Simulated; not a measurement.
# Au2Sr2Te2, PBE with spin-orbit coupling: a self-consistent calculation at fixed positions

Program: an electronic-structure code (development build), plane waves with its own PAW datasets. The cell is a known structure type with other elements put in, at an estimated volume. It was generated, and needn't be a real material.

## Input

Lengths are in Å, energies in eV and positions fractional. Keys for the starting density, mixing and convergence are left out.

```yaml
crystal:
  lattice:
    - [2.388896, 4.137689, 0.0]
    - [-2.388896, 4.137689, 0.0]
    - [0.0, 0.0, 8.892913]
  atoms:
    - { symbol: Au, position: [0.0, 0.0, 0.0] }
    - { symbol: Au, position: [0.0, 0.0, 0.5] }
    - { symbol: Sr, position: [0.3333, 0.3334, 0.25] }
    - { symbol: Sr, position: [0.6666, 0.6667, 0.75] }
    - { symbol: Te, position: [0.3333, 0.3334, 0.75] }
    - { symbol: Te, position: [0.6666, 0.6667, 0.25] }
kpoints:
  mp_grid: { grid: [4, 4, 2], shift: [0.0, 0.0, 0.5] }
magnetization:
  noncollinear: true
  spin_orbit: true
scf:
  occupations: { method: fermi_dirac, width: 0.0877 }
hamiltonian:
  pseudopotentials: { kind: paw_fr }
  xc: pbe
basis:
  ecutwfc: 420
```

## Result

- Free energy: -47429.2241 eV per cell, -7904.8707 eV per atom (its zero depends on the PAW datasets)
- Energy extrapolated to zero smearing: -47429.1896 eV per cell
- Valence electrons: 90
- k-points at the start of the run: 7
- Spin: spinor wavefunctions, with every site's spin moment under 0.01 μB

Electrons near each atom are the smooth valence density's integral over a sphere (radii in Å: Au 1.40, Sr 1.40, Te 1.40). The spheres may overlap, only waves up to 11 Å⁻¹ are summed, and the values aren't ionic charges.

| Atom | Electrons |
|---|---|
| Au 1 | 17.67 |
| Au 2 | 17.67 |
| Sr 3 | 8.27 |
| Sr 4 | 8.27 |
| Te 5 | 14.29 |
| Te 6 | 14.29 |

Long-wave Fourier components of the smooth valence density, as its integral over the cell times exp(-iG·r), in electrons:

| h k l | d, Å | Re | Im |
|---|---|---|---|
| 0 0 2 | 4.447 | -7.77 | 0.00 |
| 0 1 0 | 4.138 | 11.1 | 0.01 |
| 1 0 0 | 4.138 | 11.1 | -0.01 |
| 1 1 0 | 4.138 | 11.2 | 0.00 |
| 0 1 1 | 3.752 | 9.31 | 0.00 |
| 0 1 -1 | 3.752 | -9.31 | 0.00 |
| 1 0 1 | 3.752 | 9.31 | 0.00 |
| 1 0 -1 | 3.752 | -9.31 | 0.00 |
| 1 1 1 | 3.752 | -9.32 | 0.00 |
| 1 1 -1 | 3.752 | 9.32 | 0.00 |
| 0 1 2 | 3.029 | 37.9 | 0.00 |
| 0 1 -2 | 3.029 | 37.9 | 0.00 |
| 1 0 2 | 3.029 | 37.9 | 0.00 |
| 1 0 -2 | 3.029 | 37.9 | 0.00 |

This state isn't known to be the ground state.
